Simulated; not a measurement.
# COH4, PBE: a self-consistent calculation at fixed positions

Program: an electronic-structure code (development build), plane waves with its own PAW datasets. The system is an isolated atom, molecule or cluster in a periodic box.

## Input

Lengths are in Å, energies in eV and positions fractional. Keys for the starting density, mixing and convergence are left out.

```yaml
crystal:
  lattice:
    - [14.566551, 0.0, 0.0]
    - [0.0, 13.505896, 0.0]
    - [0.0, 0.0, 13.584909]
  atoms:
    - { symbol: C, position: [0.53412074, 0.487008596, 0.531633839] }
    - { symbol: O, position: [0.460167142, 0.438205923, 0.564342796] }
    - { symbol: H, position: [0.593701798, 0.466600414, 0.556106413] }
    - { symbol: H, position: [0.522228352, 0.561794077, 0.535479168] }
    - { symbol: H, position: [0.527779361, 0.479334513, 0.435657204] }
    - { symbol: H, position: [0.406298202, 0.451186996, 0.514288922] }
kpoints:
  mp_grid: { grid: [1, 1, 1], shift: [0.0, 0.0, 0.0] }
magnetization:
  spin_polarized: false
scf:
  occupations: { method: fermi_dirac, width: 0.0244 }
  lower_state_search: "off"
hamiltonian:
  pseudopotentials: { kind: paw }
  xc: pbe
basis:
  ecutwfc: 420
```

## Result

- Free energy: -880.4943 eV per cell, -146.7491 eV per atom (its zero depends on the PAW datasets)
- Energy extrapolated to zero smearing: -880.4943 eV per cell
- Valence electrons: 14
- k-points at the start of the run: 1
- Spin: not polarised

Electrons near each atom are the smooth valence density's integral over a sphere (radii in Å: C 1.06, O 0.95, H 0.66). The spheres may overlap, only waves up to 11 Å⁻¹ are summed, and the values aren't ionic charges.

| Atom | Electrons |
|---|---|
| C 1 | 5.01 |
| O 2 | 5.98 |
| H 3 | 1.05 |
| H 4 | 0.98 |
| H 5 | 0.69 |
| H 6 | 0.86 |

Long-wave Fourier components of the smooth valence density, as its integral over the cell times exp(-iG·r), in electrons:

| h k l | d, Å | Re | Im |
|---|---|---|---|
| 1 0 0 | 14.567 | -13.2 | -0.30 |
| 0 0 1 | 13.585 | -12.9 | 3.43 |
| 0 1 0 | 13.506 | -13.1 | -2.87 |
| 1 0 1 | 9.935 | 12.5 | -2.98 |
| 1 0 -1 | 9.935 | 11.8 | 3.45 |
| 1 1 0 | 9.904 | 11.7 | 2.87 |
| 1 -1 0 | 9.904 | 12.8 | -2.48 |
| 0 1 1 | 9.578 | 13.0 | -0.55 |
| 0 1 -1 | 9.578 | 11.2 | 5.75 |
| 1 1 1 | 8.003 | -12.1 | 0.17 |
| 1 1 -1 | 8.003 | -9.62 | -5.30 |
| 1 -1 1 | 8.003 | -11.3 | 5.46 |
| 1 -1 -1 | 8.003 | -12.4 | -0.88 |
| 2 0 0 | 7.283 | 10.9 | 0.61 |

This state isn't known to be the ground state.
